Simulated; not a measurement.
# InLaAg2, a composed functional: a self-consistent calculation at fixed positions

Program: an electronic-structure code (development build), plane waves with its own PAW datasets. The cell is a known structure type with other elements put in, then strained and with its atoms displaced. It was generated, and needn't be a real material.

## Input

Lengths are in Å, energies in eV and positions fractional. Keys for the starting density, mixing and convergence are left out.

```yaml
crystal:
  lattice:
    - [-0.051179, 3.426059, 3.519598]
    - [3.421064, 0.017665, 3.450753]
    - [3.397489, 3.33364, 0.04124]
  atoms:
    - { symbol: In, position: [0.03682, 0.940039, 0.94456] }
    - { symbol: La, position: [0.494023, 0.549004, 0.490927] }
    - { symbol: Ag, position: [0.293503, 0.22154, 0.205635] }
    - { symbol: Ag, position: [0.74028, 0.74415, 0.733491] }
kpoints:
  mp_grid: { grid: [5, 5, 5], shift: [0.0, 0.0, 0.5] }
magnetization:
  spin_polarized: false
scf:
  occupations: { method: cold, width: 0.0251 }
  lower_state_search: "off"
hamiltonian:
  pseudopotentials: { kind: paw }
  xc: { exchange: rpw86, correlation: pbe }
basis:
  ecutwfc: 420
```

## Result

- Free energy: -27225.1944 eV per cell, -6806.2986 eV per atom (its zero depends on the PAW datasets)
- Energy extrapolated to zero smearing: -27225.1944 eV per cell
- Valence electrons: 62
- k-points at the start of the run: 63
- Spin: not polarised

Electrons near each atom are the smooth valence density's integral over a sphere (radii in Å: In 1.40, La 1.40, Ag 1.40). The spheres may overlap, only waves up to 11 Å⁻¹ are summed, and the values aren't ionic charges.

| Atom | Electrons |
|---|---|
| In 1 | 11.67 |
| La 2 | 8.51 |
| Ag 3 | 18.32 |
| Ag 4 | 18.29 |

Long-wave Fourier components of the smooth valence density, as the integral over the cell of the density times exp(-iG·r), in electrons:

| h k l | d, Å | Re | Im |
|---|---|---|---|
| 1 0 0 | 4.034 | -1.88 | -1.85 |
| 1 1 1 | 3.954 | 2.64 | 5.71 |
| 0 1 0 | 3.928 | 5.09 | 5.42 |
| 0 0 1 | 3.890 | 5.36 | 3.31 |
| 1 1 0 | 3.463 | -14.4 | -0.17 |
| 0 1 1 | 3.434 | -15.0 | -3.68 |
| 1 0 1 | 3.369 | -14.0 | -0.88 |
| 2 1 1 | 2.455 | 29.3 | 2.95 |
| 1 0 -1 | 2.448 | 27.3 | -9.40 |
| 1 -1 0 | 2.432 | 27.3 | -6.95 |
| 1 2 1 | 2.429 | 26.1 | 9.61 |
| 1 1 2 | 2.379 | 25.3 | 11.7 |
| 0 1 -1 | 2.377 | 28.6 | -2.39 |
| 2 1 0 | 2.109 | 8.01 | -0.51 |

This state isn't known to be the ground state.
